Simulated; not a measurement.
# NaFeO2, RPBE +U with spin-orbit coupling: a self-consistent calculation at fixed positions

Program: an electronic-structure code (development build), plane waves with its own PAW datasets. The cell is strained, with displaced atoms. It was generated, and needn't be a real material.

## Input

Lengths are in Å, energies in eV and positions fractional. Keys for the starting density, mixing and convergence are left out.

```yaml
crystal:
  lattice:
    - [0.799612, -2.881928, -0.002295]
    - [-0.004041, 1.551108, -2.577354]
    - [4.766828, 2.905107, 0.025135]
  atoms:
    - { symbol: Na, position: [0.033599, 0.038794, 0.001049] }
    - { symbol: Fe, position: [0.51657, 0.551213, 0.497058], spin: 4, spin_axis: [0.26736, -0.9636, -0.00077] }
    - { symbol: O, position: [0.235399, 0.78356, 0.66493] }
    - { symbol: O, position: [0.743058, 0.248824, 0.358347] }
kpoints:
  mp_grid: { grid: [7, 7, 4], shift: [0.5, 0.0, 0.0] }
magnetization:
  noncollinear: true
  spin_orbit: true
scf:
  occupations: { method: methfessel_paxton, width: 0.0685 }
hamiltonian:
  pseudopotentials: { kind: paw_fr }
  xc: rpbe
  hubbard:
    projectors: all-electron-ortho-atomic
    sites: [{ species: Fe, l: d, u_eff: 5.24 }]
basis:
  ecutwfc: 420
```

## Result

- Free energy: -7109.5389 eV per cell, -1777.3847 eV per atom (its zero depends on the PAW datasets)
- Energy extrapolated to zero smearing: -7109.5389 eV per cell
- Valence electrons: 37
- k-points at the start of the run: 196
- Spin: spinor wavefunctions
- Total spin moment of the cell: about (1.4, -1.9, 1.8) μB

Electrons near each atom are the smooth valence density's integral over a sphere (radii in Å: Na 1.40, Fe 1.40, O 0.95). The spheres may overlap, only waves up to 11 Å⁻¹ are summed, and the values aren't ionic charges. The spin moments are the program's own, under a smooth weight round each atom that overlaps its neighbours', so an atom can show some of a neighbour's spin and they needn't add up to the total.

| Atom | Electrons | Spin moment (x, y, z), μB |
|---|---|---|
| Na 1 | 8.38 | 0.01, -0.01, 0.01 |
| Fe 2 | 17.03 | 1.25, -1.80, 1.70 |
| O 3 | 5.79 | 0.17, -0.24, 0.23 |
| O 4 | 5.85 | 0.24, -0.35, 0.33 |

Eigenvalues of the Hubbard occupation matrices (spin and orbital together):

- Fe 2 3d: 0.07 0.07 0.20 0.28 0.56 0.98 0.98 0.99 0.99 1.00

Long-wave Fourier components of the smooth valence density, as its integral over the cell times exp(-iG·r), in electrons:

| h k l | d, Å | Re | Im |
|---|---|---|---|
| 0 0 1 | 5.307 | -12.4 | 0.18 |
| 0 0 2 | 2.653 | 13.7 | 0.74 |
| 0 1 0 | 2.580 | -2.92 | 1.66 |
| 1 -1 -1 | 2.561 | -0.29 | -0.92 |
| 1 0 0 | 2.558 | -3.94 | -0.24 |
| 1 0 -1 | 2.475 | 9.45 | -3.41 |
| 0 1 1 | 2.474 | 8.70 | -3.30 |
| 1 -1 0 | 2.467 | 8.24 | 1.06 |
| 0 1 -1 | 2.192 | 19.4 | -4.54 |
| 1 -1 -2 | 2.174 | 17.7 | 2.91 |
| 1 0 1 | 2.165 | 19.9 | -2.02 |
| 1 0 -2 | 2.021 | 2.48 | 1.37 |
| 1 -1 1 | 2.011 | 1.23 | -1.44 |
| 0 1 2 | 2.010 | 2.41 | -0.32 |

This state isn't known to be the ground state.
